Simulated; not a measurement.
# C5N2OCl4, BLYP: a self-consistent calculation at fixed positions

Program: an electronic-structure code (development build), plane waves with its own PAW datasets. The system is an isolated atom, molecule or cluster in a periodic box.

## Input

Lengths are in Å, energies in eV and positions fractional. Keys for the starting density, mixing and convergence are left out.

```yaml
crystal:
  lattice:
    - [16.303563, 0.0, 0.0]
    - [0.0, 12.720771, 0.0]
    - [0.0, 0.0, 16.530725]
  atoms:
    - { symbol: C, position: [0.515826078, 0.544387607, 0.581722137] }
    - { symbol: C, position: [0.575940723, 0.570677681, 0.521787725] }
    - { symbol: "N", position: [0.556056719, 0.578367599, 0.443907145] }
    - { symbol: C, position: [0.473635885, 0.564913403, 0.423886635] }
    - { symbol: "N", position: [0.423347818, 0.530841702, 0.476237571] }
    - { symbol: C, position: [0.433005091, 0.521440509, 0.555804066] }
    - { symbol: C, position: [0.367672563, 0.494309463, 0.616933919] }
    - { symbol: O, position: [0.350003423, 0.405140434, 0.623752482] }
    - { symbol: Cl, position: [0.538547067, 0.531096514, 0.68823516] }
    - { symbol: Cl, position: [0.683891269, 0.593951889, 0.553677193] }
    - { symbol: Cl, position: [0.448430824, 0.572828467, 0.31176484] }
    - { symbol: Cl, position: [0.316108731, 0.594859566, 0.667969755] }
kpoints:
  mp_grid: { grid: [1, 1, 1], shift: [0.0, 0.0, 0.0] }
magnetization:
  spin_polarized: false
scf:
  occupations: { method: gaussian, width: 0.0272 }
  lower_state_search: "off"
hamiltonian:
  pseudopotentials: { kind: paw }
  xc: blyp
basis:
  ecutwfc: 420
```

## Result

- Free energy: -6934.8882 eV per cell, -577.9073 eV per atom (its zero depends on the PAW datasets)
- Energy extrapolated to zero smearing: -6934.8882 eV per cell
- Valence electrons: 64
- k-points at the start of the run: 1
- Spin: not polarised

Electrons near each atom are the smooth valence density's integral over a sphere (radii in Å: C 1.06, N 1.02, O 0.95, Cl 1.28). The spheres may overlap, only waves up to 11 Å⁻¹ are summed, and the values aren't ionic charges.

| Atom | Electrons |
|---|---|
| C 1 | 4.39 |
| C 2 | 4.55 |
| N 3 | 5.37 |
| C 4 | 4.78 |
| N 5 | 5.62 |
| C 6 | 4.78 |
| C 7 | 5.22 |
| O 8 | 5.97 |
| Cl 9 | 6.26 |
| Cl 10 | 6.19 |
| Cl 11 | 6.15 |
| Cl 12 | 6.32 |

Long-wave Fourier components of the smooth valence density, as its integral over the cell times exp(-iG·r), in electrons:

| h k l | d, Å | Re | Im |
|---|---|---|---|
| 0 0 1 | 16.531 | -46.0 | 14.5 |
| 1 0 0 | 16.304 | -48.4 | -8.86 |
| 0 1 0 | 12.721 | -56.0 | 16.3 |
| 1 0 1 | 11.608 | 40.0 | -3.50 |
| 1 0 -1 | 11.608 | 29.7 | 10.6 |
| 0 1 1 | 10.081 | 40.7 | -24.3 |
| 0 1 -1 | 10.081 | 40.1 | 0.89 |
| 1 1 0 | 10.029 | 40.1 | -4.39 |
| 1 -1 0 | 10.029 | 46.0 | 20.1 |
| 1 1 1 | 8.575 | -32.9 | 10.6 |
| 1 1 -1 | 8.575 | -21.3 | 0.07 |
| 1 -1 1 | 8.575 | -37.4 | -4.60 |
| 1 -1 -1 | 8.575 | -32.6 | -20.1 |
| 0 0 2 | 8.265 | 11.4 | -17.7 |

This state isn't known to be the ground state.
